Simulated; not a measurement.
# Ir2B2ZnCl, PBE: a self-consistent calculation at fixed positions

Program: an electronic-structure code (development build), plane waves with its own PAW datasets. The cell is a crystal's, with a point defect. It was generated, and needn't be a real material.

## Input

Lengths are in Å, energies in eV and positions fractional. Keys for the starting density, mixing and convergence are left out.

```yaml
crystal:
  lattice:
    - [0.002872, 3.385175, -0.006732]
    - [3.391363, 0.002872, 0.006308]
    - [1.683685, 1.70836, -7.183275]
  atoms:
    - { symbol: Ir, position: [0.376038, 0.369187, 0.255305] }
    - { symbol: Ir, position: [0.624755, 0.635221, 0.749343] }
    - { symbol: B, position: [0.773834, 0.245016, 0.497915] }
    - { symbol: B, position: [0.239562, 0.74674, 0.50305] }
    - { symbol: Zn, position: [0.009998, 0.008226, 0.990156] }
    - { symbol: Cl, position: [0.107296, 0.143155, 0.704135] }
kpoints:
  mp_grid: { grid: [6, 5, 3], shift: [0.5, 0.5, 0.0] }
magnetization:
  spin_polarized: false
scf:
  occupations: { method: fermi_dirac }
  lower_state_search: "off"
hamiltonian:
  pseudopotentials: { kind: paw }
  xc: pbe
basis:
  ecutwfc: 420
```

## Result

- Free energy: -28572.2087 eV per cell, -4762.0348 eV per atom (its zero depends on the PAW datasets)
- Energy extrapolated to zero smearing: -28572.1609 eV per cell
- Valence electrons: 59
- k-points at the start of the run: 45
- Spin: not polarised

Electrons near each atom are the smooth valence density's integral over a sphere (radii in Å: Ir 1.40, B 1.15, Zn 1.40, Cl 1.28). The spheres may overlap, only waves up to 11 Å⁻¹ are summed, and the values aren't ionic charges.

| Atom | Electrons |
|---|---|
| Ir 1 | 15.59 |
| Ir 2 | 16.21 |
| B 3 | 2.58 |
| B 4 | 2.56 |
| Zn 5 | 11.42 |
| Cl 6 | 7.00 |

Long-wave Fourier components of the smooth valence density, as its integral over the cell times exp(-iG·r), in electrons:

| h k l | d, Å | Re | Im |
|---|---|---|---|
| 0 0 1 | 7.183 | 3.63 | 6.46 |
| 0 0 2 | 3.591 | -14.3 | -0.38 |
| 0 1 0 | 3.303 | -3.27 | -3.18 |
| 0 1 1 | 3.298 | -4.78 | 3.60 |
| 1 0 1 | 3.298 | -4.91 | 3.72 |
| 1 0 0 | 3.292 | -3.22 | -2.87 |
| 0 1 -1 | 2.772 | 19.0 | -1.98 |
| 1 0 2 | 2.769 | 18.6 | 0.31 |
| 0 1 2 | 2.763 | 17.9 | 0.93 |
| 1 0 -1 | 2.759 | 18.3 | -2.49 |
| 1 1 1 | 2.398 | 23.3 | -0.20 |
| 0 0 3 | 2.394 | 8.53 | -0.28 |
| 1 -1 0 | 2.394 | 23.2 | 0.72 |
| 1 -1 1 | 2.275 | 6.25 | 2.16 |

This state isn't known to be the ground state.
